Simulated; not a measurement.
# HoTl3, LDA with spin-orbit coupling: a self-consistent calculation at fixed positions

Program: an electronic-structure code (development build), plane waves with its own PAW datasets. The cell matches entry 1522648 of the Crystallography Open Database, at 0.968 times its volume per atom.

## Input

Lengths are in Å, energies in eV and positions fractional. Keys for the starting density, mixing and convergence are left out.

```yaml
crystal:
  lattice:
    - [4.61560059, 0.0, 0.0]
    - [0.0, 4.61560059, 0.0]
    - [0.0, 0.0, 4.61560059]
  atoms:
    - { symbol: Ho, position: [0.0, 0.0, 0.0], spin: 4, spin_axis: [-0.6629, -0.70567, 0.25017] }
    - { symbol: Tl, position: [0.0, 0.5, 0.5] }
    - { symbol: Tl, position: [0.5, 0.0, 0.5] }
    - { symbol: Tl, position: [0.5, 0.5, 0.0] }
kpoints:
  mp_grid: { grid: [4, 4, 4], shift: [0.0, 0.0, 0.0] }
magnetization:
  noncollinear: true
  spin_orbit: true
scf:
  occupations: { method: cold, width: 0.0234 }
hamiltonian:
  pseudopotentials: { kind: paw_fr }
  xc: lda
basis:
  ecutwfc: 420
```

## Result

- Free energy: -44656.0502 eV per cell, -11164.0125 eV per atom (its zero depends on the PAW datasets)
- Energy extrapolated to zero smearing: -44656.0499 eV per cell
- Valence electrons: 60
- k-points at the start of the run: 36
- Spin: spinor wavefunctions
- Total spin moment of the cell: about (-1.9, -1.9, 1.9) μB

Electrons near each atom are the smooth valence density's integral over a sphere (radii in Å: Ho 1.40, Tl 1.40). The spheres may overlap, only waves up to 11 Å⁻¹ are summed, and the values aren't ionic charges. The spin moments are the program's own, under a smooth weight round each atom that overlaps its neighbours', so an atom can show some of a neighbour's spin and they needn't add up to the total.

| Atom | Electrons | Spin moment (x, y, z), μB |
|---|---|---|
| Ho 1 | 18.88 | -1.87, -1.87, 1.86 |
| Tl 2 | 11.41 | 0.00, 0.00, 0.00 |
| Tl 3 | 11.41 | 0.00, 0.00, 0.00 |
| Tl 4 | 11.41 | 0.00, 0.00, 0.00 |

Long-wave Fourier components of the smooth valence density, as its integral over the cell times exp(-iG·r), in electrons:

| h k l | d, Å | Re | Im |
|---|---|---|---|
| 0 0 1 | 4.616 | 7.19 | 0.00 |
| 0 1 0 | 4.616 | 7.19 | 0.00 |
| 1 0 0 | 4.616 | 7.19 | 0.00 |
| 0 1 1 | 3.264 | 6.66 | 0.00 |
| 0 1 -1 | 3.264 | 6.66 | 0.00 |
| 1 0 1 | 3.264 | 6.66 | 0.00 |
| 1 0 -1 | 3.264 | 6.66 | 0.00 |
| 1 1 0 | 3.264 | 6.66 | 0.00 |
| 1 -1 0 | 3.264 | 6.66 | 0.00 |
| 1 1 1 | 2.665 | 30.3 | 0.00 |
| 1 1 -1 | 2.665 | 30.3 | 0.00 |
| 1 -1 1 | 2.665 | 30.3 | 0.00 |
| 1 -1 -1 | 2.665 | 30.3 | 0.00 |
| 0 0 2 | 2.308 | 25.5 | 0.00 |

This state isn't known to be the ground state. An open f shell has many self-consistent states, and a run often ends in a higher one.
